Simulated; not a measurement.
# N2F6H6Ga2, PBE: a self-consistent calculation at fixed positions

Program: an electronic-structure code (development build), plane waves with its own PAW datasets. The cell is strained, with displaced atoms. It was generated, and needn't be a real material.

## Input

Lengths are in Å, energies in eV and positions fractional. Keys for the starting density, mixing and convergence are left out.

```yaml
crystal:
  lattice:
    - [-5.279924, -0.075808, 0.077489]
    - [-0.075808, -5.429932, -0.018418]
    - [-0.032285, 2.731649, 4.987513]
  atoms:
    - { symbol: "N", position: [0.765039, 0.353646, 0.190485] }
    - { symbol: "N", position: [0.225438, 0.818219, 0.169921] }
    - { symbol: F, position: [0.708784, 0.954997, 0.409826] }
    - { symbol: F, position: [0.263399, 0.44162, 0.416507] }
    - { symbol: F, position: [0.491352, 0.426938, 0.821567] }
    - { symbol: F, position: [0.501722, 0.913976, 0.809229] }
    - { symbol: H, position: [0.732808, 0.543918, 0.276048] }
    - { symbol: H, position: [0.290759, 0.716047, 0.253777] }
    - { symbol: H, position: [0.299963, 0.050666, 0.264949] }
    - { symbol: H, position: [0.721313, 0.228812, 0.251162] }
    - { symbol: Ga, position: [0.738263, 0.161284, 0.807551] }
    - { symbol: Ga, position: [0.252929, 0.662616, 0.820454] }
    - { symbol: H, position: [0.927971, 0.377409, 0.236312] }
    - { symbol: H, position: [0.07207, 0.88812, 0.244173] }
    - { symbol: F, position: [0.988452, 0.388614, 0.785552] }
    - { symbol: F, position: [0.009309, 0.883947, 0.772799] }
kpoints:
  mp_grid: { grid: [4, 4, 4], shift: [0.5, 0.5, 0.5] }
magnetization:
  spin_polarized: false
scf:
  occupations: { method: fermi_dirac }
  lower_state_search: "off"
hamiltonian:
  pseudopotentials: { kind: paw }
  xc: pbe
basis:
  ecutwfc: 420
```

## Result

- Free energy: -13283.7550 eV per cell, -830.2347 eV per atom (its zero depends on the PAW datasets)
- Energy extrapolated to zero smearing: -13283.7550 eV per cell
- Valence electrons: 84
- k-points at the start of the run: 32
- Spin: not polarised

Electrons near each atom are the smooth valence density's integral over a sphere (radii in Å: N 1.02, F 0.96, H 0.66, Ga 1.40). The spheres may overlap, only waves up to 11 Å⁻¹ are summed, and the values aren't ionic charges.

| Atom | Electrons |
|---|---|
| N 1 | 5.89 |
| N 2 | 5.75 |
| F 3 | 6.69 |
| F 4 | 6.69 |
| F 5 | 6.83 |
| F 6 | 6.77 |
| H 7 | 1.17 |
| H 8 | 1.08 |
| H 9 | 0.68 |
| H 10 | 1.13 |
| Ga 11 | 13.17 |
| Ga 12 | 13.69 |
| H 13 | 1.24 |
| H 14 | 1.24 |
| F 15 | 6.76 |
| F 16 | 6.78 |

Long-wave Fourier components of the smooth valence density, as its integral over the cell times exp(-iG·r), in electrons:

| h k l | d, Å | Re | Im |
|---|---|---|---|
| 1 0 0 | 5.277 | -1.40 | -0.32 |
| 0 0 1 | 4.977 | 8.53 | 25.3 |
| 0 1 -1 | 4.780 | -0.89 | 0.69 |
| 0 1 0 | 4.751 | -1.03 | 0.54 |
| 1 0 1 | 3.674 | -0.33 | -1.42 |
| 1 1 0 | 3.601 | 19.7 | 15.7 |
| 1 0 -1 | 3.569 | -0.92 | -0.56 |
| 1 1 -1 | 3.563 | 21.7 | -17.2 |
| 1 -1 1 | 3.523 | -19.8 | -16.9 |
| 1 -1 0 | 3.465 | -21.8 | 15.3 |
| 0 1 -2 | 2.840 | -1.25 | 1.29 |
| 0 1 1 | 2.822 | -1.57 | 1.73 |
| 0 2 -1 | 2.714 | -13.5 | -1.47 |
| 2 0 0 | 2.638 | -13.2 | -2.15 |

This state isn't known to be the ground state.
